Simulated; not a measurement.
# HgIO6H3Cl, PBEsol with spin-orbit coupling: a self-consistent calculation at fixed positions

Program: an electronic-structure code (development build), plane waves with its own PAW datasets. The cell is a crystal's, with a point defect. It was generated, and needn't be a real material.

## Input

Lengths are in Å, energies in eV and positions fractional. Keys for the starting density, mixing and convergence are left out.

```yaml
crystal:
  lattice:
    - [4.955993, 0.010506, 0.010117]
    - [2.422348, 5.099567, 0.014173]
    - [1.369998, 2.113456, 5.348549]
  atoms:
    - { symbol: Hg, position: [0.991698, 0.013135, 0.00312] }
    - { symbol: I, position: [0.529992, 0.525262, 0.472179] }
    - { symbol: O, position: [0.770083, 0.413709, 0.738007] }
    - { symbol: O, position: [0.526772, 0.908347, 0.304585] }
    - { symbol: O, position: [0.505521, 0.143421, 0.668302] }
    - { symbol: H, position: [0.708133, 0.139016, 0.703625] }
    - { symbol: O, position: [0.26132, 0.587929, 0.24624] }
    - { symbol: O, position: [0.867989, 0.333685, 0.295135] }
    - { symbol: H, position: [0.953825, 0.267776, 0.441539] }
    - { symbol: O, position: [0.171791, 0.687404, 0.697221] }
    - { symbol: H, position: [0.219086, 0.56991, 0.885389] }
    - { symbol: Cl, position: [0.820377, 0.650652, 0.874798] }
kpoints:
  mp_grid: { grid: [4, 4, 4], shift: [0.0, 0.5, 0.0] }
magnetization:
  noncollinear: true
  spin_orbit: true
scf:
  occupations: { method: fermi_dirac }
hamiltonian:
  pseudopotentials: { kind: paw_fr }
  xc: pbesol
total_charge: 2
basis:
  ecutwfc: 420
```

## Result

- Free energy: -25613.1229 eV per cell, -2134.4269 eV per atom (its zero depends on the PAW datasets)
- Energy extrapolated to zero smearing: -25613.0358 eV per cell
- Valence electrons: 81
- k-points at the start of the run: 32
- Spin: spinor wavefunctions, with every site's spin moment under 0.01 μB

Electrons near each atom are the smooth valence density's integral over a sphere (radii in Å: Hg 1.40, I 1.40, O 0.95, H 0.66, Cl 1.28). The spheres may overlap, only waves up to 11 Å⁻¹ are summed, and the values aren't ionic charges.

| Atom | Electrons |
|---|---|
| Hg 1 | 18.31 |
| I 2 | 15.95 |
| O 3 | 5.64 |
| O 4 | 5.39 |
| O 5 | 5.63 |
| H 6 | 0.91 |
| O 7 | 5.52 |
| O 8 | 5.86 |
| H 9 | 1.22 |
| O 10 | 5.68 |
| H 11 | 0.85 |
| Cl 12 | 6.08 |

Long-wave Fourier components of the smooth valence density, as its integral over the cell times exp(-iG·r), in electrons:

| h k l | d, Å | Re | Im |
|---|---|---|---|
| 0 0 1 | 5.342 | -1.35 | 1.31 |
| 0 1 0 | 4.735 | -5.77 | 2.85 |
| 1 0 0 | 4.463 | 1.79 | 8.06 |
| 0 1 1 | 4.451 | 24.3 | 0.92 |
| 1 1 0 | 4.111 | 24.6 | -4.18 |
| 1 1 1 | 4.091 | -4.16 | 0.50 |
| 1 0 1 | 3.536 | 23.9 | 2.67 |
| 1 0 -1 | 3.324 | 30.1 | -2.60 |
| 0 1 -1 | 3.031 | 18.3 | 1.30 |
| 0 1 2 | 2.812 | 5.70 | -5.00 |
| 1 1 -1 | 2.788 | 7.45 | 3.80 |
| 1 2 1 | 2.787 | 15.3 | -2.15 |
| 1 -1 0 | 2.769 | 2.73 | 0.28 |
| 1 1 2 | 2.769 | 25.6 | -5.03 |

This state isn't known to be the ground state.
